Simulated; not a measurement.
# Si2Ho, PBE: a self-consistent calculation at fixed positions

Program: an electronic-structure code (development build), plane waves with its own PAW datasets. The cell is a known structure type with other elements put in, then strained and with its atoms displaced. It was generated, and needn't be a real material.

## Input

Lengths are in Å, energies in eV and positions fractional. Keys for the starting density, mixing and convergence are left out.

```yaml
crystal:
  lattice:
    - [3.637522, -0.108635, 0.168157]
    - [-1.912842, 3.265381, -0.026884]
    - [0.195423, 0.076751, 4.347249]
  atoms:
    - { symbol: Si, position: [0.319748, 0.630588, 0.52087] }
    - { symbol: Si, position: [0.708013, 0.3636, 0.475298] }
    - { symbol: Ho, position: [0.034105, 0.994511, 0.998036] }
kpoints:
  mp_grid: { grid: [6, 6, 4], shift: [0.5, 0.0, 0.0] }
magnetization:
  spin_polarized: false
scf:
  occupations: { method: fermi_dirac }
  lower_state_search: "off"
hamiltonian:
  pseudopotentials: { kind: paw }
  xc: pbe
basis:
  ecutwfc: 420
```

## Result

- Free energy: -12588.6174 eV per cell, -4196.2058 eV per atom (its zero depends on the PAW datasets)
- Energy extrapolated to zero smearing: -12588.3217 eV per cell
- Valence electrons: 29
- k-points at the start of the run: 72
- Spin: not polarised

Electrons near each atom are the smooth valence density's integral over a sphere (radii in Å: Si 1.40, Ho 1.40). The spheres may overlap, only waves up to 11 Å⁻¹ are summed, and the values aren't ionic charges.

| Atom | Electrons |
|---|---|
| Si 1 | 4.22 |
| Si 2 | 4.23 |
| Ho 3 | 19.13 |

Long-wave Fourier components of the smooth valence density, as its integral over the cell times exp(-iG·r), in electrons:

| h k l | d, Å | Re | Im |
|---|---|---|---|
| 0 0 1 | 4.331 | 12.2 | 0.15 |
| 1 -1 0 | 3.240 | 12.5 | -3.39 |
| 0 1 0 | 3.205 | 12.3 | 0.46 |
| 1 0 0 | 3.073 | 12.7 | -2.87 |
| 1 -1 1 | 2.676 | 12.7 | -2.98 |
| 1 0 1 | 2.630 | 12.7 | -2.53 |
| 0 1 1 | 2.627 | 13.1 | 0.60 |
| 0 1 -1 | 2.529 | 12.9 | 0.27 |
| 1 -1 -1 | 2.519 | 12.2 | -3.14 |
| 1 0 -1 | 2.398 | 11.1 | -2.55 |
| 0 0 2 | 2.166 | 10.6 | 0.26 |
| 1 -2 0 | 1.892 | 8.32 | -2.44 |
| 1 0 2 | 1.857 | 8.55 | -1.62 |
| 1 -1 2 | 1.855 | 8.33 | -1.90 |

This state isn't known to be the ground state.
